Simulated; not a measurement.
# Li2F, PBE: a self-consistent calculation at fixed positions

Program: an electronic-structure code (development build), plane waves with its own PAW datasets. The cell is a known structure type with other elements put in, at an estimated volume. It was generated, and needn't be a real material.

## Input

Lengths are in Å, energies in eV and positions fractional. Keys for the starting density, mixing and convergence are left out.

```yaml
crystal:
  lattice:
    - [0.0, 2.741574, 2.741574]
    - [2.741574, 0.0, 2.741574]
    - [2.741574, 2.741574, 0.0]
  atoms:
    - { symbol: Li, position: [0.25, 0.25, 0.25] }
    - { symbol: Li, position: [0.75, 0.75, 0.75] }
    - { symbol: F, position: [0.0, 0.0, 0.0] }
kpoints:
  mp_grid: { grid: [6, 6, 6], shift: [0.0, 0.0, 0.0] }
magnetization:
  spin_polarized: false
scf:
  occupations: { method: gaussian, width: 0.1509 }
  lower_state_search: "off"
hamiltonian:
  pseudopotentials: { kind: paw }
  xc: pbe
basis:
  ecutwfc: 420
```

## Result

- Free energy: -1219.2356 eV per cell, -406.4119 eV per atom (its zero depends on the PAW datasets)
- Energy extrapolated to zero smearing: -1219.2241 eV per cell
- Valence electrons: 13
- k-points at the start of the run: 16
- Spin: not polarised

Electrons near each atom are the smooth valence density's integral over a sphere (radii in Å: Li 1.40, F 0.96). The spheres may overlap, only waves up to 11 Å⁻¹ are summed, and the values aren't ionic charges.

| Atom | Electrons |
|---|---|
| Li 1 | 2.54 |
| Li 2 | 2.54 |
| F 3 | 6.63 |

Long-wave Fourier components of the smooth valence density, as its integral over the cell times exp(-iG·r), in electrons:

| h k l | d, Å | Re | Im |
|---|---|---|---|
| 0 0 1 | 3.166 | 5.59 | 0.00 |
| 0 1 0 | 3.166 | 5.59 | 0.00 |
| 1 0 0 | 3.166 | 5.59 | 0.00 |
| 1 1 1 | 3.166 | 5.59 | 0.00 |
| 0 1 1 | 2.742 | 1.78 | 0.00 |
| 1 0 1 | 2.742 | 1.78 | 0.00 |
| 1 1 0 | 2.742 | 1.78 | 0.00 |
| 0 1 -1 | 1.939 | 6.76 | 0.00 |
| 1 0 -1 | 1.939 | 6.76 | 0.00 |
| 1 1 2 | 1.939 | 6.76 | 0.00 |
| 1 2 1 | 1.939 | 6.76 | 0.00 |
| 1 -1 0 | 1.939 | 6.76 | 0.00 |
| 2 1 1 | 1.939 | 6.76 | 0.00 |
| 0 1 2 | 1.653 | 3.05 | 0.00 |

This state isn't known to be the ground state.
